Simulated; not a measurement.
# Zn6Mo2N8Se, PBE: a self-consistent calculation at fixed positions

Program: an electronic-structure code (development build), plane waves with its own PAW datasets. The cell is a crystal's, with a point defect. It was generated, and needn't be a real material.

## Input

Lengths are in Å, energies in eV and positions fractional. Keys for the starting density, mixing and convergence are left out.

```yaml
crystal:
  lattice:
    - [6.790514, -0.223003, 0.050723]
    - [-0.193174, 5.842087, 0.05139]
    - [0.041139, 0.048115, 5.766878]
  atoms:
    - { symbol: Zn, position: [0.241481, 0.805466, 0.669436] }
    - { symbol: Zn, position: [0.225261, 0.178939, 0.158249] }
    - { symbol: Zn, position: [0.743961, 0.803604, 0.678898] }
    - { symbol: Zn, position: [0.69281, 0.159874, 0.124457] }
    - { symbol: Zn, position: [0.017877, 0.339215, 0.654517] }
    - { symbol: Zn, position: [0.509129, 0.688917, 0.215493] }
    - { symbol: Mo, position: [0.992756, 0.679547, 0.17624] }
    - { symbol: Mo, position: [0.519659, 0.330522, 0.578043] }
    - { symbol: "N", position: [0.759417, 0.861774, 0.017734] }
    - { symbol: "N", position: [0.726343, 0.133743, 0.581244] }
    - { symbol: "N", position: [0.245999, 0.849421, 0.013911] }
    - { symbol: "N", position: [0.246429, 0.172212, 0.59763] }
    - { symbol: "N", position: [0.021005, 0.316881, 0.122071] }
    - { symbol: "N", position: [0.504125, 0.739936, 0.630585] }
    - { symbol: "N", position: [0.032133, 0.69748, 0.582136] }
    - { symbol: "N", position: [0.475079, 0.308158, 0.090502] }
    - { symbol: Se, position: [0.246343, 0.472004, 0.329534] }
kpoints:
  mp_grid: { grid: [3, 3, 3], shift: [0.5, 0.0, 0.5] }
magnetization:
  spin_polarized: false
scf:
  occupations: { method: fermi_dirac }
  lower_state_search: "off"
hamiltonian:
  pseudopotentials: { kind: paw }
  xc: pbe
basis:
  ecutwfc: 420
```

## Result

- Free energy: -38349.5247 eV per cell, -2255.8544 eV per atom (its zero depends on the PAW datasets)
- Energy extrapolated to zero smearing: -38349.4039 eV per cell
- Valence electrons: 156
- k-points at the start of the run: 14
- Spin: not polarised

Electrons near each atom are the smooth valence density's integral over a sphere (radii in Å: Zn 1.40, Mo 1.40, N 1.02, Se 1.40). The spheres may overlap, only waves up to 11 Å⁻¹ are summed, and the values aren't ionic charges.

| Atom | Electrons |
|---|---|
| Zn 1 | 12.81 |
| Zn 2 | 13.04 |
| Zn 3 | 12.34 |
| Zn 4 | 11.80 |
| Zn 5 | 11.46 |
| Zn 6 | 11.36 |
| Mo 7 | 12.60 |
| Mo 8 | 12.81 |
| N 9 | 4.76 |
| N 10 | 4.80 |
| N 11 | 4.68 |
| N 12 | 4.80 |
| N 13 | 4.93 |
| N 14 | 4.92 |
| N 15 | 4.98 |
| N 16 | 4.85 |
| Se 17 | 16.01 |

Long-wave Fourier components of the smooth valence density, as its integral over the cell times exp(-iG·r), in electrons:

| h k l | d, Å | Re | Im |
|---|---|---|---|
| 1 0 0 | 6.779 | -1.98 | -15.9 |
| 0 1 0 | 5.832 | -11.1 | 0.50 |
| 0 0 1 | 5.766 | -10.5 | -12.4 |
| 1 -1 0 | 4.573 | 1.08 | 12.2 |
| 1 0 1 | 4.426 | -8.46 | 10.2 |
| 1 0 -1 | 4.359 | 15.5 | 4.49 |
| 1 1 0 | 4.283 | -8.67 | 17.3 |
| 0 1 1 | 4.137 | 4.33 | 13.8 |
| 0 1 -1 | 4.064 | 22.4 | -13.3 |
| 1 -1 -1 | 3.589 | -8.18 | 0.27 |
| 1 -1 1 | 3.576 | 5.96 | -10.4 |
| 1 1 1 | 3.477 | 10.8 | -1.31 |
| 1 1 -1 | 3.401 | -13.7 | -6.83 |
| 2 0 0 | 3.389 | -10.5 | -17.6 |

This state isn't known to be the ground state.
